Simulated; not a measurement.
# NZnLi, PBE: a self-consistent calculation at fixed positions

Program: an electronic-structure code (development build), plane waves with its own PAW datasets. The cell is strained, with displaced atoms. It was generated, and needn't be a real material.

## Input

Lengths are in Å, energies in eV and positions fractional. Keys for the starting density, mixing and convergence are left out.

```yaml
crystal:
  lattice:
    - [0.02153, 2.517415, 2.537164]
    - [2.531956, 0.002074, 2.556619]
    - [2.495298, 2.500213, 0.038732]
  atoms:
    - { symbol: "N", position: [0.007005, 0.965371, 0.004727] }
    - { symbol: Zn, position: [0.753134, 0.700546, 0.697126] }
    - { symbol: Li, position: [0.254758, 0.264233, 0.256893] }
kpoints:
  mp_grid: { grid: [6, 6, 6], shift: [0.0, 0.0, 0.5] }
magnetization:
  spin_polarized: false
scf:
  occupations: { method: cold, width: 0.047 }
  lower_state_search: "off"
hamiltonian:
  pseudopotentials: { kind: paw }
  xc: pbe
basis:
  ecutwfc: 420
```

## Result

- Free energy: -3908.1668 eV per cell, -1302.7223 eV per atom (its zero depends on the PAW datasets)
- Energy extrapolated to zero smearing: -3908.1668 eV per cell
- Valence electrons: 20
- k-points at the start of the run: 108
- Spin: not polarised

Electrons near each atom are the smooth valence density's integral over a sphere (radii in Å: N 1.02, Zn 1.40, Li 1.40). The spheres may overlap, only waves up to 11 Å⁻¹ are summed, and the values aren't ionic charges.

| Atom | Electrons |
|---|---|
| N 1 | 4.77 |
| Zn 2 | 11.59 |
| Li 3 | 3.52 |

Long-wave Fourier components of the smooth valence density, as the integral over the cell of the density times exp(-iG·r), in electrons:

| h k l | d, Å | Re | Im |
|---|---|---|---|
| 1 1 1 | 2.925 | 8.52 | -4.40 |
| 0 1 0 | 2.922 | 0.62 | 6.79 |
| 1 0 0 | 2.892 | 3.48 | 6.25 |
| 0 0 1 | 2.866 | 0.59 | 5.82 |
| 1 1 0 | 2.527 | -6.13 | -1.48 |
| 1 0 1 | 2.508 | -6.04 | -2.42 |
| 0 1 1 | 2.502 | -4.92 | -3.77 |
| 1 2 1 | 1.799 | 6.30 | 4.93 |
| 2 1 1 | 1.787 | 7.71 | 3.20 |
| 1 -1 0 | 1.777 | 8.32 | -2.20 |
| 0 1 -1 | 1.773 | 8.63 | 0.19 |
| 1 1 2 | 1.766 | 6.17 | 4.61 |
| 1 0 -1 | 1.758 | 8.24 | -1.98 |
| 2 2 1 | 1.534 | -3.34 | 2.17 |

This state isn't known to be the ground state.
